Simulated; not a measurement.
# La2Pd4, PBEsol with spin-orbit coupling: a self-consistent calculation at fixed positions

Program: an electronic-structure code (development build), plane waves with its own PAW datasets. The cell is a known structure type with other elements put in, at an estimated volume. It was generated, and needn't be a real material.

## Input

Lengths are in Å, energies in eV and positions fractional. Keys for the starting density, mixing and convergence are left out.

```yaml
crystal:
  lattice:
    - [0.0, 5.203094, 0.0]
    - [4.56861, -2.601547, 0.0]
    - [0.0, 0.0, -5.158512]
  atoms:
    - { symbol: La, position: [0.22, 0.0, 0.75] }
    - { symbol: La, position: [0.78, 0.0, 0.25] }
    - { symbol: Pd, position: [0.887, 0.334, 0.75], spin: 1, spin_axis: [0.0, 0.0, -1.0] }
    - { symbol: Pd, position: [0.113, 0.666, 0.25], spin: 1, spin_axis: [0.0, 0.0, -1.0] }
    - { symbol: Pd, position: [0.447, 0.334, 0.25], spin: 1, spin_axis: [0.0, 0.0, -1.0] }
    - { symbol: Pd, position: [0.553, 0.666, 0.75], spin: 1, spin_axis: [0.0, 0.0, -1.0] }
kpoints:
  mp_grid: { grid: [4, 4, 4], shift: [0.0, 0.0, 0.5] }
magnetization:
  noncollinear: true
  spin_orbit: true
scf:
  occupations: { method: fermi_dirac }
hamiltonian:
  pseudopotentials: { kind: paw_fr }
  xc: pbesol
basis:
  ecutwfc: 420
```

## Result

- Free energy: -39971.2967 eV per cell, -6661.8828 eV per atom (its zero depends on the PAW datasets)
- Energy extrapolated to zero smearing: -39971.2350 eV per cell
- Valence electrons: 94
- k-points at the start of the run: 14
- Spin: spinor wavefunctions, with every site's spin moment under 0.01 μB

Electrons near each atom are the smooth valence density's integral over a sphere (radii in Å: La 1.40, Pd 1.40). The spheres may overlap, only waves up to 11 Å⁻¹ are summed, and the values aren't ionic charges.

| Atom | Electrons |
|---|---|
| La 1 | 8.36 |
| La 2 | 8.36 |
| Pd 3 | 17.27 |
| Pd 4 | 17.27 |
| Pd 5 | 17.27 |
| Pd 6 | 17.27 |

Long-wave Fourier components of the smooth valence density, as its integral over the cell times exp(-iG·r), in electrons:

| h k l | d, Å | Re | Im |
|---|---|---|---|
| 0 1 0 | 4.569 | -16.2 | 0.00 |
| 1 0 0 | 4.521 | -2.99 | 0.00 |
| 1 -1 0 | 4.521 | -2.99 | 0.00 |
| 1 0 1 | 3.400 | -15.4 | 0.00 |
| 1 0 -1 | 3.400 | 15.4 | 0.00 |
| 1 -1 1 | 3.400 | -15.4 | 0.00 |
| 1 -1 -1 | 3.400 | 15.4 | 0.00 |
| 1 1 0 | 2.628 | 8.88 | 0.00 |
| 1 -2 0 | 2.628 | 8.88 | 0.00 |
| 2 -1 0 | 2.602 | -43.7 | 0.00 |
| 0 0 2 | 2.579 | -46.5 | 0.00 |
| 1 1 1 | 2.342 | 40.4 | 0.00 |
| 1 1 -1 | 2.342 | -40.4 | 0.00 |
| 1 -2 1 | 2.342 | 40.4 | 0.00 |

This state isn't known to be the ground state.
